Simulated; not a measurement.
# In4Au4Eu3, r2SCAN: a self-consistent calculation at fixed positions

Program: an electronic-structure code (development build), plane waves with its own PAW datasets. The cell is a crystal's, with a point defect. It was generated, and needn't be a real material.

## Input

Lengths are in Å, energies in eV and positions fractional. Keys for the starting density, mixing and convergence are left out.

```yaml
crystal:
  lattice:
    - [7.568586, 0.055884, 0.046809]
    - [0.033343, 4.525021, -0.088288]
    - [0.054458, -0.172152, 8.611353]
  atoms:
    - { symbol: In, position: [0.160823, 0.258452, 0.071991] }
    - { symbol: In, position: [0.352428, 0.743661, 0.554064] }
    - { symbol: In, position: [0.656684, 0.247675, 0.436365] }
    - { symbol: In, position: [0.877355, 0.764715, 0.935194] }
    - { symbol: Au, position: [0.258501, 0.240466, 0.383651] }
    - { symbol: Au, position: [0.243994, 0.756572, 0.882047] }
    - { symbol: Au, position: [0.777171, 0.26353, 0.139068] }
    - { symbol: Au, position: [0.736034, 0.751427, 0.626712] }
    - { symbol: Eu, position: [0.464375, 0.783544, 0.189484] }
    - { symbol: Eu, position: [0.529555, 0.268047, 0.813851] }
    - { symbol: Eu, position: [0.975906, 0.723225, 0.30711] }
kpoints:
  mp_grid: { grid: [3, 4, 2], shift: [0.0, 0.0, 0.5] }
magnetization:
  spin_polarized: false
scf:
  occupations: { method: fermi_dirac }
  lower_state_search: standard
hamiltonian:
  pseudopotentials: { kind: paw }
  xc: r2scan
basis:
  ecutwfc: 500
```

## Result

- Free energy: -101425.9928 eV per cell, -9220.5448 eV per atom (its zero depends on the PAW datasets)
- Energy extrapolated to zero smearing: -101425.7453 eV per cell
- Valence electrons: 179
- k-points at the start of the run: 12
- Spin: not polarised

Electrons near each atom are the smooth valence density's integral over a sphere (radii in Å: In 1.40, Au 1.40, Eu 1.40). The spheres may overlap, only waves up to 11 Å⁻¹ are summed, and the values aren't ionic charges.

| Atom | Electrons |
|---|---|
| In 1 | 11.53 |
| In 2 | 11.48 |
| In 3 | 11.52 |
| In 4 | 11.43 |
| Au 5 | 17.94 |
| Au 6 | 17.88 |
| Au 7 | 17.95 |
| Au 8 | 17.85 |
| Eu 9 | 14.70 |
| Eu 10 | 14.65 |
| Eu 11 | 14.71 |

Long-wave Fourier components of the smooth valence density, as its integral over the cell times exp(-iG·r), in electrons:

| h k l | d, Å | Re | Im |
|---|---|---|---|
| 0 0 1 | 8.606 | 4.67 | -16.6 |
| 1 0 0 | 7.567 | -12.3 | 0.04 |
| 1 0 1 | 5.720 | 9.72 | -17.7 |
| 1 0 -1 | 5.647 | 15.7 | 11.0 |
| 0 1 0 | 4.522 | -0.38 | 12.3 |
| 0 0 2 | 4.303 | -0.07 | 8.75 |
| 0 1 -1 | 4.070 | 23.2 | -1.94 |
| 0 1 1 | 3.939 | -21.7 | -2.78 |
| 1 1 0 | 3.908 | 0.82 | 8.25 |
| 1 -1 0 | 3.856 | -6.34 | -12.5 |
| 2 0 0 | 3.784 | -32.4 | 8.15 |
| 1 0 2 | 3.761 | 36.7 | -0.81 |
| 1 0 -2 | 3.720 | -23.5 | -13.4 |
| 1 1 -1 | 3.596 | 27.9 | -7.85 |

This state isn't known to be the ground state.
